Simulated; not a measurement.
# K5F5, PBE: a self-consistent calculation at fixed positions

Program: an electronic-structure code (development build), plane waves with its own PAW datasets. The cell is a slab in vacuum. It was generated, and needn't be a real material.

## Input

Lengths are in Å, energies in eV and positions fractional. Keys for the starting density, mixing and convergence are left out.

```yaml
crystal:
  lattice:
    - [3.756776, 0.0, 0.0]
    - [-1.97766, 3.191815, 0.0]
    - [0.0, 0.0, 27.326554]
  atoms:
    - { symbol: K, position: [0.263268, 0.78279, 0.083423] }
    - { symbol: K, position: [0.611456, 0.483124, 0.203025] }
    - { symbol: K, position: [0.990162, 0.231484, 0.321039] }
    - { symbol: K, position: [0.332755, 0.941347, 0.434121] }
    - { symbol: K, position: [0.68476, 0.627832, 0.551347] }
    - { symbol: F, position: [0.616973, 0.456835, 0.027202] }
    - { symbol: F, position: [0.965355, 0.146683, 0.146026] }
    - { symbol: F, position: [0.300689, 0.872547, 0.264988] }
    - { symbol: F, position: [0.646164, 0.58383, 0.377752] }
    - { symbol: F, position: [0.967632, 0.265051, 0.494179] }
kpoints:
  mp_grid: { grid: [6, 6, 1], shift: [0.0, 0.5, 0.0] }
magnetization:
  spin_polarized: false
scf:
  occupations: { method: fermi_dirac }
hamiltonian:
  pseudopotentials: { kind: paw }
  xc: pbe
basis:
  ecutwfc: 420
```

## Result

- Free energy: -11740.7077 eV per cell, -1174.0708 eV per atom (its zero depends on the PAW datasets)
- Energy extrapolated to zero smearing: -11740.6312 eV per cell
- Valence electrons: 80
- k-points at the start of the run: 18
- Spin: not polarised

Electrons near each atom are the smooth valence density's integral over a sphere (radii in Å: K 1.40, F 0.96). The spheres may overlap, only waves up to 11 Å⁻¹ are summed, and the values aren't ionic charges.

| Atom | Electrons |
|---|---|
| K 1 | 7.86 |
| K 2 | 7.87 |
| K 3 | 7.89 |
| K 4 | 7.88 |
| K 5 | 7.86 |
| F 6 | 6.53 |
| F 7 | 6.68 |
| F 8 | 6.69 |
| F 9 | 6.69 |
| F 10 | 6.69 |

Long-wave Fourier components of the smooth valence density, as its integral over the cell times exp(-iG·r), in electrons:

| h k l | d, Å | Re | Im |
|---|---|---|---|
| 0 0 1 | 27.327 | -11.5 | -40.6 |
| 0 0 2 | 13.663 | 9.55 | -4.57 |
| 0 0 3 | 9.109 | -6.34 | -7.39 |
| 0 0 4 | 6.832 | 4.62 | -8.60 |
| 0 0 5 | 5.465 | -1.99 | -0.16 |
| 0 0 6 | 4.554 | 1.16 | -8.09 |
| 0 0 7 | 3.904 | 1.63 | -0.99 |
| 0 0 8 | 3.416 | -2.19 | -6.80 |
| 1 -1 0 | 3.281 | 3.44 | -3.23 |
| 1 -1 1 | 3.258 | -2.29 | -3.18 |
| 1 -1 -1 | 3.258 | -1.35 | -5.62 |
| 1 0 0 | 3.193 | -2.20 | 4.00 |
| 0 1 0 | 3.192 | -5.79 | 0.30 |
| 1 -1 2 | 3.191 | 1.29 | -4.61 |

This state isn't known to be the ground state.
